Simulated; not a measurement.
# K11Cs6, a composed functional: a self-consistent calculation at fixed positions

Program: an electronic-structure code (development build), plane waves with its own PAW datasets. The system is an isolated atom, molecule or cluster in a periodic box.

## Input

Lengths are in Å, energies in eV and positions fractional. Keys for the starting density, mixing and convergence are left out.

```yaml
crystal:
  lattice:
    - [14.471233, 0.0, 0.0]
    - [0.0, 16.972172, 0.0]
    - [0.0, 0.0, 16.210383]
  atoms:
    - { symbol: K, position: [0.303552897, 0.377309056, 0.782578886] }
    - { symbol: Cs, position: [0.492828622, 0.295597973, 0.620544965] }
    - { symbol: Cs, position: [0.243550741, 0.425722398, 0.54559857] }
    - { symbol: Cs, position: [0.299399102, 0.662630598, 0.537638782] }
    - { symbol: K, position: [0.434579878, 0.516727418, 0.694579006] }
    - { symbol: K, position: [0.50234354, 0.499157717, 0.498344045] }
    - { symbol: K, position: [0.571144618, 0.65011145, 0.608880338] }
    - { symbol: Cs, position: [0.756449259, 0.570621617, 0.450388694] }
    - { symbol: Cs, position: [0.707582196, 0.450598438, 0.664437172] }
    - { symbol: Cs, position: [0.510946216, 0.701382249, 0.372422475] }
    - { symbol: K, position: [0.7033683, 0.792337745, 0.522251313] }
    - { symbol: K, position: [0.298321537, 0.207662255, 0.471885463] }
    - { symbol: K, position: [0.43133121, 0.342352111, 0.386219477] }
    - { symbol: K, position: [0.566614827, 0.481991249, 0.302305064] }
    - { symbol: K, position: [0.698574723, 0.619848293, 0.217421114] }
    - { symbol: K, position: [0.336859238, 0.5272493, 0.344718061] }
    - { symbol: K, position: [0.662314072, 0.357502218, 0.447037808] }
kpoints:
  mp_grid: { grid: [1, 1, 1], shift: [0.0, 0.0, 0.0] }
magnetization:
  spin_polarized: false
scf:
  occupations: { method: fermi_dirac }
  lower_state_search: "off"
hamiltonian:
  pseudopotentials: { kind: paw }
  xc: { exchange: r2scan, correlation: pbesol }
total_charge: 1
basis:
  ecutwfc: 500
```

## Result

- Free energy: -51163.6937 eV per cell, -3009.6290 eV per atom (its zero depends on the PAW datasets)
- Energy extrapolated to zero smearing: -51163.4067 eV per cell
- Valence electrons: 152
- k-points at the start of the run: 1
- Spin: not polarised

Electrons near each atom are the smooth valence density's integral over a sphere (radii in Å: K 1.40, Cs 1.40). The spheres may overlap, only waves up to 11 Å⁻¹ are summed, and the values aren't ionic charges.

| Atom | Electrons |
|---|---|
| K 1 | 7.82 |
| Cs 2 | 6.70 |
| Cs 3 | 6.70 |
| Cs 4 | 6.69 |
| K 5 | 7.87 |
| K 6 | 7.96 |
| K 7 | 7.87 |
| Cs 8 | 6.70 |
| Cs 9 | 6.69 |
| Cs 10 | 6.70 |
| K 11 | 7.82 |
| K 12 | 7.82 |
| K 13 | 7.88 |
| K 14 | 7.89 |
| K 15 | 7.82 |
| K 16 | 7.86 |
| K 17 | 7.86 |

Long-wave Fourier components of the smooth valence density, as its integral over the cell times exp(-iG·r), in electrons:

| h k l | d, Å | Re | Im |
|---|---|---|---|
| 0 1 0 | 16.972 | -91.4 | -1.35 |
| 0 0 1 | 16.210 | -95.7 | -1.97 |
| 1 0 0 | 14.471 | -81.1 | 0.66 |
| 0 1 1 | 11.723 | 60.8 | 2.00 |
| 0 1 -1 | 11.723 | 39.7 | -0.97 |
| 1 1 0 | 11.012 | 25.9 | 0.47 |
| 1 -1 0 | 11.012 | 73.8 | -3.14 |
| 1 0 1 | 10.795 | 61.9 | 3.38 |
| 1 0 -1 | 10.795 | 38.2 | -2.91 |
| 1 1 1 | 9.109 | -29.4 | -2.58 |
| 1 1 -1 | 9.109 | -3.04 | 0.50 |
| 1 -1 1 | 9.109 | -45.3 | -1.45 |
| 1 -1 -1 | 9.109 | -31.7 | 5.38 |
| 0 2 0 | 8.486 | 10.5 | 2.71 |

This state isn't known to be the ground state.
